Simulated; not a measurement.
# C2Pb3Te2S4, PBE: a self-consistent calculation at fixed positions

Program: an electronic-structure code (development build), plane waves with its own PAW datasets. The cell is a known structure type with other elements put in, then strained and with its atoms displaced. It was generated, and needn't be a real material.

## Input

Lengths are in Å, energies in eV and positions fractional. Keys for the starting density, mixing and convergence are left out.

```yaml
crystal:
  lattice:
    - [4.060393, 0.021123, -0.011887]
    - [-2.011903, 3.483953, -0.022153]
    - [-2.081191, 0.998448, 19.399597]
  atoms:
    - { symbol: C, position: [0.049202, 0.964269, 0.151316] }
    - { symbol: C, position: [0.972246, 0.054389, 0.838906] }
    - { symbol: Pb, position: [0.80843, 0.304242, 0.333928] }
    - { symbol: Pb, position: [0.275504, 0.794516, 0.665374] }
    - { symbol: Pb, position: [0.484518, 0.513237, 0.503848] }
    - { symbol: Te, position: [0.698748, 0.328459, 0.082511] }
    - { symbol: Te, position: [0.298489, 0.650481, 0.929921] }
    - { symbol: S, position: [0.487419, 0.678247, 0.249432] }
    - { symbol: S, position: [0.609556, 0.436628, 0.750871] }
    - { symbol: S, position: [0.100302, 0.815018, 0.423055] }
    - { symbol: S, position: [0.810182, 0.122996, 0.582934] }
kpoints:
  mp_grid: { grid: [5, 5, 1], shift: [0.5, 0.5, 0.5] }
magnetization:
  spin_polarized: false
scf:
  occupations: { method: fermi_dirac }
  lower_state_search: "off"
hamiltonian:
  pseudopotentials: { kind: paw }
  xc: pbe
basis:
  ecutwfc: 420
```

## Result

- Free energy: -53779.5744 eV per cell, -4889.0522 eV per atom (its zero depends on the PAW datasets)
- Energy extrapolated to zero smearing: -53779.4613 eV per cell
- Valence electrons: 106
- k-points at the start of the run: 13
- Spin: not polarised

Electrons near each atom are the smooth valence density's integral over a sphere (radii in Å: C 1.06, Pb 1.40, Te 1.40, S 1.32). The spheres may overlap, only waves up to 11 Å⁻¹ are summed, and the values aren't ionic charges.

| Atom | Electrons |
|---|---|
| C 1 | 3.01 |
| C 2 | 2.90 |
| Pb 3 | 11.95 |
| Pb 4 | 11.96 |
| Pb 5 | 12.01 |
| Te 6 | 13.80 |
| Te 7 | 13.78 |
| S 8 | 5.08 |
| S 9 | 5.07 |
| S 10 | 5.37 |
| S 11 | 5.39 |

Long-wave Fourier components of the smooth valence density, as its integral over the cell times exp(-iG·r), in electrons:

| h k l | d, Å | Re | Im |
|---|---|---|---|
| 0 0 1 | 19.401 | -5.53 | -0.46 |
| 0 0 2 | 9.700 | 9.32 | -2.38 |
| 0 0 3 | 6.467 | 7.86 | 0.04 |
| 0 0 4 | 4.850 | -8.24 | -0.01 |
| 0 0 5 | 3.880 | -27.1 | 3.84 |
| 1 0 0 | 3.517 | -10.3 | 1.24 |
| 1 0 -1 | 3.506 | -16.5 | 3.05 |
| 0 1 0 | 3.491 | -16.0 | 2.24 |
| 1 -1 -1 | 3.488 | -2.05 | -1.29 |
| 1 -1 0 | 3.471 | -16.9 | 1.41 |
| 0 1 1 | 3.463 | -15.9 | 1.13 |
| 1 0 1 | 3.417 | 18.6 | -3.90 |
| 0 1 -1 | 3.410 | 12.6 | -4.95 |
| 1 -1 -2 | 3.396 | 14.6 | 1.47 |

This state isn't known to be the ground state.
